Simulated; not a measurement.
# Ni2S2Tl, B3LYP5: a self-consistent calculation at fixed positions

Program: an electronic-structure code (development build), plane waves with its own PAW datasets. The cell matches entry 1538745 of the Crystallography Open Database, at 1.022 times its volume per atom.

## Input

Lengths are in Å, energies in eV and positions fractional. Keys for the starting density, mixing and convergence are left out.

```yaml
crystal:
  lattice:
    - [0.0, 3.819923, 0.0]
    - [3.819923, 0.0, 0.0]
    - [1.909961, 1.909961, -6.432016]
  atoms:
    - { symbol: Ni, position: [0.75, 0.25, 0.5], spin: 2.0 }
    - { symbol: Ni, position: [0.25, 0.75, 0.5], spin: 2.0 }
    - { symbol: S, position: [0.36, 0.36, 0.28] }
    - { symbol: S, position: [0.64, 0.64, 0.72] }
    - { symbol: Tl, position: [0.0, 0.0, 0.0] }
kpoints:
  mp_grid: { grid: [5, 5, 3], shift: [0, 0, 0] }
magnetization:
  spin_polarized: true
scf:
  occupations: { method: fermi_dirac, width: 0.0504 }
hamiltonian:
  pseudopotentials: { kind: paw }
  xc: b3lyp5
basis:
  ecutwfc: 420
```

## Result

- Free energy: -24947.3664 eV per cell, -4989.4733 eV per atom (its zero depends on the PAW datasets)
- Energy extrapolated to zero smearing: -24947.3658 eV per cell
- Valence electrons: 61
- k-points at the start of the run: 24
- Spin: collinear
- Total spin moment of the cell: about 3.0 μB

Electrons near each atom are the smooth valence density's integral over a sphere (radii in Å: Ni 1.38, S 1.32, Tl 1.40). The spheres may overlap, only waves up to 11 Å⁻¹ are summed, and the values aren't ionic charges. The spin moments are the program's own, from other spheres that don't overlap.

| Atom | Electrons | Spin moment, μB |
|---|---|---|
| Ni 1 | 17.56 | 1.32 |
| Ni 2 | 17.63 | 1.15 |
| S 3 | 5.45 | 0.20 |
| S 4 | 5.45 | 0.19 |
| Tl 5 | 11.23 | 0.02 |

Long-wave Fourier components of the smooth valence density, as its integral over the cell times exp(-iG·r), in electrons:

| h k l | d, Å | Re | Im |
|---|---|---|---|
| 0 0 1 | 6.432 | -24.3 | 0.00 |
| 0 1 0 | 3.662 | 3.79 | 0.06 |
| 0 1 1 | 3.662 | 3.81 | -0.07 |
| 1 0 0 | 3.662 | 3.80 | -0.05 |
| 1 0 1 | 3.662 | 3.78 | 0.04 |
| 0 0 2 | 3.216 | 29.9 | 0.01 |
| 0 1 2 | 2.852 | 10.8 | 0.07 |
| 0 1 -1 | 2.852 | 10.8 | -0.03 |
| 1 0 2 | 2.852 | 10.8 | -0.01 |
| 1 0 -1 | 2.852 | 10.8 | 0.06 |
| 1 1 1 | 2.701 | -15.2 | 0.03 |
| 1 -1 0 | 2.701 | -15.3 | 0.02 |
| 1 1 0 | 2.490 | 29.4 | -0.03 |
| 1 1 2 | 2.490 | 29.5 | -0.03 |

This state isn't known to be the ground state.
